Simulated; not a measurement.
# Cs4F10Sb2, r2SCAN: a self-consistent calculation at fixed positions

Program: an electronic-structure code (development build), plane waves with its own PAW datasets. The cell is a known structure type with other elements put in, at an estimated volume. It was generated, and needn't be a real material.

## Input

Lengths are in Å, energies in eV and positions fractional. Keys for the starting density, mixing and convergence are left out.

```yaml
crystal:
  lattice:
    - [6.600957, 0.0, 0.0]
    - [3.300479, -7.216899, 0.0]
    - [0.0, 0.0, -6.86019]
  atoms:
    - { symbol: Cs, position: [0.7521, 0.4958, 0.75] }
    - { symbol: Cs, position: [0.2479, 0.5042, 0.25] }
    - { symbol: F, position: [0.3521, 0.7626, 0.9659] }
    - { symbol: F, position: [0.6479, 0.2374, 0.4659] }
    - { symbol: F, position: [0.1147, 0.2374, 0.0341] }
    - { symbol: F, position: [0.8853, 0.7626, 0.5341] }
    - { symbol: F, position: [0.6479, 0.2374, 0.0341] }
    - { symbol: F, position: [0.3521, 0.7626, 0.5341] }
    - { symbol: F, position: [0.8853, 0.7626, 0.9659] }
    - { symbol: F, position: [0.1147, 0.2374, 0.4659] }
    - { symbol: F, position: [0.2302, 0.5396, 0.75] }
    - { symbol: F, position: [0.7698, 0.4604, 0.25] }
    - { symbol: Cs, position: [0.5702, 0.8596, 0.25] }
    - { symbol: Cs, position: [0.4298, 0.1404, 0.75] }
    - { symbol: Sb, position: [0.0896, 0.8208, 0.75] }
    - { symbol: Sb, position: [0.9104, 0.1792, 0.25] }
kpoints:
  mp_grid: { grid: [3, 3, 3], shift: [0.0, 0.5, 0.0] }
magnetization:
  spin_polarized: false
scf:
  occupations: { method: fermi_dirac }
  lower_state_search: "off"
hamiltonian:
  pseudopotentials: { kind: paw }
  xc: r2scan
basis:
  ecutwfc: 500
```

## Result

- Free energy: -43855.0555 eV per cell, -2740.9410 eV per atom (its zero depends on the PAW datasets)
- Energy extrapolated to zero smearing: -43855.0555 eV per cell
- Valence electrons: 136
- k-points at the start of the run: 8
- Spin: not polarised

Electrons near each atom are the smooth valence density's integral over a sphere (radii in Å: Cs 1.40, F 0.96, Sb 1.40). The spheres may overlap, only waves up to 11 Å⁻¹ are summed, and the values aren't ionic charges.

| Atom | Electrons |
|---|---|
| Cs 1 | 6.70 |
| Cs 2 | 6.70 |
| F 3 | 6.72 |
| F 4 | 6.72 |
| F 5 | 6.72 |
| F 6 | 6.72 |
| F 7 | 6.72 |
| F 8 | 6.72 |
| F 9 | 6.72 |
| F 10 | 6.72 |
| F 11 | 6.73 |
| F 12 | 6.73 |
| Cs 13 | 6.73 |
| Cs 14 | 6.73 |
| Sb 15 | 12.93 |
| Sb 16 | 12.93 |

Long-wave Fourier components of the smooth valence density, as its integral over the cell times exp(-iG·r), in electrons:

| h k l | d, Å | Re | Im |
|---|---|---|---|
| 0 1 0 | 7.217 | -2.79 | 0.00 |
| 1 0 0 | 6.003 | 15.1 | 0.00 |
| 1 1 0 | 6.003 | 15.1 | 0.00 |
| 0 1 1 | 4.972 | -26.0 | 0.00 |
| 0 1 -1 | 4.972 | 26.0 | 0.00 |
| 1 0 1 | 4.518 | 19.1 | 0.00 |
| 1 0 -1 | 4.518 | -19.1 | 0.00 |
| 1 1 1 | 4.518 | -19.1 | 0.00 |
| 1 1 -1 | 4.518 | 19.1 | 0.00 |
| 1 2 0 | 3.888 | -12.5 | 0.00 |
| 1 -1 0 | 3.888 | -12.5 | 0.00 |
| 0 2 0 | 3.608 | -42.3 | 0.00 |
| 0 0 2 | 3.430 | -3.26 | 0.00 |
| 1 2 1 | 3.383 | -23.5 | 0.00 |

This state isn't known to be the ground state.
